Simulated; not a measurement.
# V2Fe4O8, RPBE +U: a self-consistent calculation at fixed positions

Program: an electronic-structure code (development build), plane waves with its own PAW datasets. The cell is a known structure type with other elements put in, at an estimated volume. It was generated, and needn't be a real material.

## Input

Lengths are in Å, energies in eV and positions fractional. Keys for the starting density, mixing and convergence are left out.

```yaml
crystal:
  lattice:
    - [0.0, 3.92645676, 3.92645676]
    - [3.92645676, 0.0, 3.92645676]
    - [3.92645676, 3.92645676, 0.0]
  atoms:
    - { symbol: V, position: [0.125, 0.125, 0.125], spin: 2.0 }
    - { symbol: V, position: [0.875, 0.875, 0.875], spin: 2.0 }
    - { symbol: Fe, position: [0.5, 0.5, 0.5], spin: 4.0 }
    - { symbol: Fe, position: [0.0, 0.5, 0.5], spin: 4.0 }
    - { symbol: Fe, position: [0.5, 0.5, 0.0], spin: 4.0 }
    - { symbol: Fe, position: [0.5, 0.0, 0.5], spin: 4.0 }
    - { symbol: O, position: [0.2641, 0.2641, 0.2641], spin: 0.0 }
    - { symbol: O, position: [0.2923, 0.7359, 0.7359], spin: 0.0 }
    - { symbol: O, position: [0.2641, 0.2641, 0.7077], spin: 0.0 }
    - { symbol: O, position: [0.7359, 0.2923, 0.7359], spin: 0.0 }
    - { symbol: O, position: [0.7077, 0.2641, 0.2641], spin: 0.0 }
    - { symbol: O, position: [0.7359, 0.7359, 0.7359], spin: 0.0 }
    - { symbol: O, position: [0.2641, 0.7077, 0.2641], spin: 0.0 }
    - { symbol: O, position: [0.7359, 0.7359, 0.2923], spin: 0.0 }
  symmetry: { detect: false, time_reversal: true }
kpoints:
  mp_grid: { grid: [4, 4, 4], shift: [0.0, 0.0, 0.0] }
magnetization:
  spin_polarized: true
scf:
  occupations: { method: fermi_dirac }
  lower_state_search: "off"
hamiltonian:
  pseudopotentials: { kind: paw }
  xc: rpbe
  hubbard:
    projectors: all-electron-ortho-atomic
    sites:
      - { species: Fe, l: d, u_eff: 2.74 }
      - { species: V, l: d, u_eff: 4.84 }
basis:
  ecutwfc: 420
```

## Result

- Free energy: -28311.4707 eV per cell, -2022.2479 eV per atom (its zero depends on the PAW datasets)
- Energy extrapolated to zero smearing: -28311.4600 eV per cell
- Valence electrons: 138
- k-points at the start of the run: 36
- Spin: collinear
- Total spin moment of the cell: about 6.0 μB

Electrons near each atom are the smooth valence density's integral over a sphere (radii in Å: V 1.40, Fe 1.40, O 0.95). The spheres may overlap, only waves up to 11 Å⁻¹ are summed, and the values aren't ionic charges. The spin moments are the program's own, from other spheres that don't overlap.

| Atom | Electrons | Spin moment, μB |
|---|---|---|
| V 1 | 13.06 | 1.52 |
| V 2 | 13.06 | 1.52 |
| Fe 3 | 17.86 | 0.01 |
| Fe 4 | 17.86 | -0.02 |
| Fe 5 | 17.70 | 0.93 |
| Fe 6 | 17.70 | 0.93 |
| O 7 | 5.93 | -0.03 |
| O 8 | 5.93 | -0.03 |
| O 9 | 5.93 | -0.03 |
| O 10 | 5.93 | -0.03 |
| O 11 | 5.93 | -0.03 |
| O 12 | 5.93 | -0.03 |
| O 13 | 5.93 | -0.03 |
| O 14 | 5.93 | -0.03 |

Long-wave Fourier components of the smooth valence density, as its integral over the cell times exp(-iG·r), in electrons:

| h k l | d, Å | Re | Im |
|---|---|---|---|
| 0 0 1 | 4.534 | -18.3 | 0.00 |
| 0 1 0 | 4.534 | -18.3 | 0.00 |
| 1 0 0 | 4.534 | -18.1 | 0.00 |
| 1 1 1 | 4.534 | 18.1 | 0.00 |
| 0 1 1 | 3.926 | 0.26 | 0.00 |
| 1 0 1 | 3.926 | -0.02 | 0.00 |
| 1 1 0 | 3.926 | -0.02 | 0.00 |
| 0 1 -1 | 2.776 | 16.9 | 0.00 |
| 1 0 -1 | 2.776 | 16.7 | 0.00 |
| 1 1 2 | 2.776 | -16.6 | 0.00 |
| 1 2 1 | 2.776 | -16.6 | 0.00 |
| 1 -1 0 | 2.776 | 16.7 | 0.00 |
| 2 1 1 | 2.776 | -16.5 | 0.00 |
| 0 1 2 | 2.368 | -28.2 | 0.00 |

This state isn't known to be the ground state.
